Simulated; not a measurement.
# Te4Al2Cd, PBE: a self-consistent calculation at fixed positions

Program: an electronic-structure code (development build), plane waves with its own PAW datasets. The cell is a crystal's, with a point defect. It was generated, and needn't be a real material.

## Input

Lengths are in Å, energies in eV and positions fractional. Keys for the starting density, mixing and convergence are left out.

```yaml
crystal:
  lattice:
    - [0.072257, 6.04167, -0.033004]
    - [5.994384, 0.072257, 0.146357]
    - [2.884675, 3.090484, -6.404482]
  atoms:
    - { symbol: Te, position: [0.439137, 0.352845, 0.732021] }
    - { symbol: Al, position: [0.605244, 0.154245, 0.245394] }
    - { symbol: Te, position: [0.854528, 0.892838, 0.744683] }
    - { symbol: Te, position: [0.138994, 0.621777, 0.253057] }
    - { symbol: Cd, position: [0.976924, 0.978725, 0.99639] }
    - { symbol: Te, position: [0.713737, 0.231742, 0.518571] }
    - { symbol: Al, position: [0.476511, 0.509271, 0.985223] }
kpoints:
  mp_grid: { grid: [4, 3, 3], shift: [0.0, 0.5, 0.5] }
magnetization:
  spin_polarized: false
scf:
  occupations: { method: fermi_dirac, width: 0.0209 }
  lower_state_search: "off"
hamiltonian:
  pseudopotentials: { kind: paw }
  xc: pbe
basis:
  ecutwfc: 420
```

## Result

- Free energy: -37242.2186 eV per cell, -5320.3169 eV per atom (its zero depends on the PAW datasets)
- Energy extrapolated to zero smearing: -37242.2169 eV per cell
- Valence electrons: 90
- k-points at the start of the run: 19
- Spin: not polarised

Electrons near each atom are the smooth valence density's integral over a sphere (radii in Å: Te 1.40, Al 1.40, Cd 1.40). The spheres may overlap, only waves up to 11 Å⁻¹ are summed, and the values aren't ionic charges.

| Atom | Electrons |
|---|---|
| Te 1 | 14.71 |
| Al 2 | 1.87 |
| Te 3 | 14.31 |
| Te 4 | 14.19 |
| Cd 5 | 18.84 |
| Te 6 | 14.76 |
| Al 7 | 2.12 |

Long-wave Fourier components of the smooth valence density, as the integral over the cell of the density times exp(-iG·r), in electrons:

| h k l | d, Å | Re | Im |
|---|---|---|---|
| 0 0 1 | 6.455 | 4.14 | 13.8 |
| 0 1 0 | 5.534 | 10.8 | -5.21 |
| 1 0 1 | 5.495 | 3.08 | -21.4 |
| 1 0 0 | 5.447 | 15.4 | 11.5 |
| 0 1 1 | 5.336 | 26.2 | 27.3 |
| 1 1 1 | 4.305 | -5.47 | 2.37 |
| 1 -1 0 | 4.202 | 14.2 | -3.23 |
| 1 1 0 | 3.626 | 29.0 | 41.1 |
| 1 -1 1 | 3.590 | 29.2 | 32.4 |
| 0 1 -1 | 3.576 | 3.58 | 3.36 |
| 1 1 2 | 3.539 | 24.9 | -26.9 |
| 1 0 2 | 3.524 | 10.6 | 18.4 |
| 1 0 -1 | 3.486 | 30.1 | 1.78 |
| 1 -1 -1 | 3.457 | 20.5 | -27.5 |

This state isn't known to be the ground state.
